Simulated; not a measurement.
# C3InN, r2SCAN: a self-consistent calculation at fixed positions

Program: an electronic-structure code (development build), plane waves with its own PAW datasets. The cell is a known structure type with other elements put in, at an estimated volume. It was generated, and needn't be a real material.

## Input

Lengths are in Å, energies in eV and positions fractional. Keys for the starting density, mixing and convergence are left out.

```yaml
crystal:
  lattice:
    - [3.816535, 0.0, 0.0]
    - [0.0, 3.816535, 0.0]
    - [0.0, 0.0, 3.816535]
  atoms:
    - { symbol: C, position: [0.5, 0.5, 0.0] }
    - { symbol: C, position: [0.0, 0.5, 0.5] }
    - { symbol: C, position: [0.5, 0.0, 0.5] }
    - { symbol: In, position: [0.0, 0.0, 0.0] }
    - { symbol: "N", position: [0.5, 0.5, 0.5] }
kpoints:
  mp_grid: { grid: [5, 5, 5], shift: [0.0, 0.0, 0.0] }
magnetization:
  spin_polarized: false
scf:
  occupations: { method: fermi_dirac }
  lower_state_search: "off"
hamiltonian:
  pseudopotentials: { kind: paw }
  xc: r2scan
basis:
  ecutwfc: 500
```

## Result

- Free energy: -6734.5495 eV per cell, -1346.9099 eV per atom (its zero depends on the PAW datasets)
- Energy extrapolated to zero smearing: -6734.4694 eV per cell
- Valence electrons: 30
- k-points at the start of the run: 10
- Spin: not polarised

Electrons near each atom are the smooth valence density's integral over a sphere (radii in Å: C 1.06, In 1.40, N 1.02). The spheres may overlap, only waves up to 11 Å⁻¹ are summed, and the values aren't ionic charges.

| Atom | Electrons |
|---|---|
| C 1 | 3.26 |
| C 2 | 3.26 |
| C 3 | 3.26 |
| In 4 | 11.29 |
| N 5 | 4.66 |

Long-wave Fourier components of the smooth valence density, as its integral over the cell times exp(-iG·r), in electrons:

| h k l | d, Å | Re | Im |
|---|---|---|---|
| 0 0 1 | 3.817 | 2.43 | 0.00 |
| 0 1 0 | 3.817 | 2.43 | 0.00 |
| 1 0 0 | 3.817 | 2.43 | 0.00 |
| 0 1 1 | 2.699 | 7.80 | 0.00 |
| 0 1 -1 | 2.699 | 7.80 | 0.00 |
| 1 0 1 | 2.699 | 7.80 | 0.00 |
| 1 0 -1 | 2.699 | 7.80 | 0.00 |
| 1 1 0 | 2.699 | 7.80 | 0.00 |
| 1 -1 0 | 2.699 | 7.80 | 0.00 |
| 1 1 1 | 2.204 | 7.13 | 0.00 |
| 1 1 -1 | 2.204 | 7.13 | 0.00 |
| 1 -1 1 | 2.204 | 7.13 | 0.00 |
| 1 -1 -1 | 2.204 | 7.13 | 0.00 |
| 0 0 2 | 1.908 | 9.09 | 0.00 |

This state isn't known to be the ground state.
